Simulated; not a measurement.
# Ba2BiYO6, PBE: a self-consistent calculation at fixed positions

Program: an electronic-structure code (development build), plane waves with its own PAW datasets. The cell is strained, with displaced atoms. It was generated, and needn't be a real material. It carries a charge of +1 e.

## Input

Lengths are in Å, energies in eV and positions fractional. Keys for the starting density, mixing and convergence are left out.

```yaml
crystal:
  lattice:
    - [0.009115, 4.401267, 4.182517]
    - [4.206992, 0.001604, 4.190028]
    - [4.239308, 4.441094, -0.030713]
  atoms:
    - { symbol: Ba, position: [0.237594, 0.257676, 0.265431], spin: 0.1 }
    - { symbol: Ba, position: [0.750615, 0.757695, 0.727684], spin: 0.1 }
    - { symbol: Bi, position: [0.979156, 0.000617, 0.986691], spin: 0.1 }
    - { symbol: "Y", position: [0.469422, 0.526536, 0.491332], spin: 0.1 }
    - { symbol: O, position: [0.742739, 0.247231, 0.259028], spin: 0.1 }
    - { symbol: O, position: [0.251132, 0.739287, 0.26691], spin: 0.1 }
    - { symbol: O, position: [0.254352, 0.740612, 0.740469], spin: 0.1 }
    - { symbol: O, position: [0.757531, 0.229854, 0.774739], spin: 0.1 }
    - { symbol: O, position: [0.22487, 0.233354, 0.782462], spin: 0.1 }
    - { symbol: O, position: [0.751941, 0.764544, 0.230077], spin: 0.1 }
kpoints:
  mp_grid: { grid: [4, 4, 4], shift: [0.0, 0.0, 0.5] }
magnetization:
  spin_polarized: true
scf:
  occupations: { method: fermi_dirac, width: 0.0455 }
hamiltonian:
  pseudopotentials: { kind: paw }
  xc: pbe
basis:
  ecutwfc: 420
total_charge: 1.0
```

## Result

- Free energy: -31565.4344 eV per cell, -3156.5434 eV per atom (its zero depends on the PAW datasets)
- Energy extrapolated to zero smearing: -31565.4146 eV per cell
- Valence electrons: 81
- k-points at the start of the run: 32
- Spin: collinear
- Total spin moment of the cell: about 1.0 μB

Electrons near each atom are the smooth valence density's integral over a sphere (radii in Å: Ba 1.40, Bi 1.40, Y 1.40, O 0.95). The spheres may overlap, only waves up to 11 Å⁻¹ are summed, and the values aren't ionic charges. The spin moments are the program's own, from other spheres that don't overlap.

| Atom | Electrons | Spin moment, μB |
|---|---|---|
| Ba 1 | 7.30 | 0.00 |
| Ba 2 | 7.31 | 0.00 |
| Bi 3 | 13.38 | 0.00 |
| Y 4 | 9.57 | 0.00 |
| O 5 | 5.57 | 0.31 |
| O 6 | 5.63 | 0.16 |
| O 7 | 5.70 | 0.09 |
| O 8 | 5.69 | 0.08 |
| O 9 | 5.62 | 0.17 |
| O 10 | 5.70 | 0.07 |

Long-wave Fourier components of the smooth valence density, as the integral over the cell of the density times exp(-iG·r), in electrons:

| h k l | d, Å | Re | Im |
|---|---|---|---|
| 0 0 1 | 4.978 | 3.16 | 0.37 |
| 1 1 1 | 4.930 | 3.91 | 1.71 |
| 0 1 0 | 4.928 | 4.54 | 1.34 |
| 1 0 0 | 4.918 | 4.57 | 0.00 |
| 1 0 1 | 4.420 | 16.8 | 5.55 |
| 0 1 1 | 4.218 | 17.0 | -0.83 |
| 1 1 0 | 4.202 | 17.1 | 2.01 |
| 1 1 2 | 3.066 | 10.9 | 4.56 |
| 0 1 -1 | 3.059 | 11.6 | -4.53 |
| 1 -1 0 | 3.037 | 10.7 | 5.56 |
| 2 1 1 | 3.032 | 10.6 | 4.73 |
| 1 0 -1 | 2.985 | 11.0 | 1.09 |
| 1 2 1 | 2.969 | 10.6 | -0.01 |
| 1 0 2 | 2.656 | 3.92 | 0.83 |

This state isn't known to be the ground state.
